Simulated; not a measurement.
# CH4, a composed functional: a self-consistent calculation at fixed positions

Program: an electronic-structure code (development build), plane waves with its own PAW datasets. The system is an isolated atom, molecule or cluster in a periodic box.

## Input

Lengths are in Å, energies in eV and positions fractional. Keys for the starting density, mixing and convergence are left out.

```yaml
crystal:
  lattice:
    - [10.729716, 0.0, 0.0]
    - [0.0, 10.759962, 0.0]
    - [0.0, 0.0, 10.690011]
  atoms:
    - { symbol: C, position: [0.496340372, 0.495779429, 0.510392848] }
    - { symbol: H, position: [0.465177464, 0.564642961, 0.558558437] }
    - { symbol: H, position: [0.436584261, 0.437735132, 0.459625578] }
    - { symbol: H, position: [0.563415739, 0.53452514, 0.438205823] }
    - { symbol: H, position: [0.560679074, 0.435357039, 0.561794177] }
kpoints:
  mp_grid: { grid: [1, 1, 1], shift: [0, 0, 0] }
magnetization:
  spin_polarized: false
scf:
  occupations: { method: gaussian, width: 0.0176 }
hamiltonian:
  pseudopotentials: { kind: paw }
  xc: { exchange: pbe, correlation: pbe, exx: { coeff: 0.303 } }
basis:
  ecutwfc: 420
```

## Result

- Free energy: -315.5397 eV per cell, -63.1079 eV per atom (its zero depends on the PAW datasets)
- Valence electrons: 8
- k-points at the start of the run: 1
- Spin: not polarised

Electrons near each atom are the smooth valence density's integral over a sphere (radii in Å: C 1.06, H 0.66). The spheres may overlap, only waves up to 11 Å⁻¹ are summed, and the values aren't ionic charges.

| Atom | Electrons |
|---|---|
| C 1 | 4.75 |
| H 2 | 1.05 |
| H 3 | 0.93 |
| H 4 | 0.83 |
| H 5 | 0.87 |

Long-wave Fourier components of the smooth valence density, as its integral over the cell times exp(-iG·r), in electrons:

| h k l | d, Å | Re | Im |
|---|---|---|---|
| 0 1 0 | 10.760 | -7.47 | -0.26 |
| 1 0 0 | 10.730 | -7.47 | 0.06 |
| 0 0 1 | 10.690 | -7.46 | 0.36 |
| 1 1 0 | 7.598 | 6.97 | 0.17 |
| 1 -1 0 | 7.598 | 6.98 | -0.28 |
| 0 1 1 | 7.584 | 6.98 | -0.07 |
| 0 1 -1 | 7.584 | 6.95 | 0.57 |
| 1 0 1 | 7.573 | 6.97 | -0.38 |
| 1 0 -1 | 7.573 | 6.97 | 0.33 |
| 1 1 1 | 6.193 | -6.52 | 0.25 |
| 1 1 -1 | 6.193 | -6.50 | -0.62 |
| 1 -1 1 | 6.193 | -6.52 | 0.45 |
| 1 -1 -1 | 6.193 | -6.54 | 0.05 |
| 0 2 0 | 5.380 | 6.07 | 0.43 |

This state isn't known to be the ground state.
